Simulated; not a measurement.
# F6Cl2Be4B2, r2SCAN: a self-consistent calculation at fixed positions

Program: an electronic-structure code (development build), plane waves with its own PAW datasets. The cell is a known structure type with other elements put in, then strained and with its atoms displaced. It was generated, and needn't be a real material.

## Input

Lengths are in Å, energies in eV and positions fractional. Keys for the starting density, mixing and convergence are left out.

```yaml
crystal:
  lattice:
    - [4.340348, 2.484154, 0.035439]
    - [4.32645, -2.460087, 0.152691]
    - [2.6771, 0.227641, -8.957209]
  atoms:
    - { symbol: F, position: [0.054626, 0.944781, 0.251036] }
    - { symbol: F, position: [0.933217, 0.065535, 0.748062] }
    - { symbol: Cl, position: [0.492746, 0.00423, 0.996774] }
    - { symbol: Cl, position: [0.99885, 0.497702, 0.502385] }
    - { symbol: Be, position: [0.433016, 0.936405, 0.184193] }
    - { symbol: Be, position: [0.067618, 0.566316, 0.315986] }
    - { symbol: Be, position: [0.560148, 0.062652, 0.823287] }
    - { symbol: Be, position: [0.93823, 0.43969, 0.681358] }
    - { symbol: B, position: [0.743555, 0.254484, 0.249166] }
    - { symbol: B, position: [0.2513, 0.752059, 0.749111] }
    - { symbol: F, position: [0.562606, 0.749681, 0.750683] }
    - { symbol: F, position: [0.242961, 0.446643, 0.750923] }
    - { symbol: F, position: [0.442868, 0.246994, 0.24453] }
    - { symbol: F, position: [0.752904, 0.555714, 0.247488] }
kpoints:
  mp_grid: { grid: [4, 4, 2], shift: [0.0, 0.0, 0.0] }
magnetization:
  spin_polarized: false
scf:
  occupations: { method: fermi_dirac }
  lower_state_search: "off"
hamiltonian:
  pseudopotentials: { kind: paw }
  xc: r2scan
basis:
  ecutwfc: 500
```

## Result

- Free energy: -7699.7080 eV per cell, -549.9791 eV per atom (its zero depends on the PAW datasets)
- Energy extrapolated to zero smearing: -7699.5832 eV per cell
- Valence electrons: 70
- k-points at the start of the run: 20
- Spin: not polarised

Electrons near each atom are the smooth valence density's integral over a sphere (radii in Å: F 0.96, Cl 1.28, Be 1.31, B 1.15). The spheres may overlap, only waves up to 11 Å⁻¹ are summed, and the values aren't ionic charges.

| Atom | Electrons |
|---|---|
| F 1 | 6.81 |
| F 2 | 6.80 |
| Cl 3 | 6.70 |
| Cl 4 | 6.67 |
| Be 5 | 3.07 |
| Be 6 | 2.99 |
| Be 7 | 3.36 |
| Be 8 | 3.31 |
| B 9 | 3.68 |
| B 10 | 3.51 |
| F 11 | 6.82 |
| F 12 | 6.81 |
| F 13 | 6.83 |
| F 14 | 6.81 |

Long-wave Fourier components of the smooth valence density, as its integral over the cell times exp(-iG·r), in electrons:

| h k l | d, Å | Re | Im |
|---|---|---|---|
| 0 0 1 | 9.005 | 0.31 | 0.21 |
| 0 0 2 | 4.503 | -32.8 | -0.49 |
| 0 1 0 | 4.267 | -0.10 | -0.45 |
| 1 1 1 | 4.245 | -0.26 | -0.25 |
| 1 0 0 | 4.238 | 0.21 | 0.39 |
| 1 1 0 | 4.179 | -5.04 | -0.12 |
| 1 0 1 | 4.124 | -5.43 | -0.13 |
| 0 1 1 | 4.005 | 4.38 | -0.42 |
| 0 1 -1 | 3.723 | 15.7 | -0.05 |
| 1 0 -1 | 3.598 | -15.2 | -0.33 |
| 1 1 2 | 3.572 | -14.8 | -0.18 |
| 1 1 -1 | 3.456 | -0.26 | 0.48 |
| 1 0 2 | 3.399 | -0.13 | -0.84 |
| 0 1 2 | 3.254 | -0.30 | 0.46 |

This state isn't known to be the ground state.
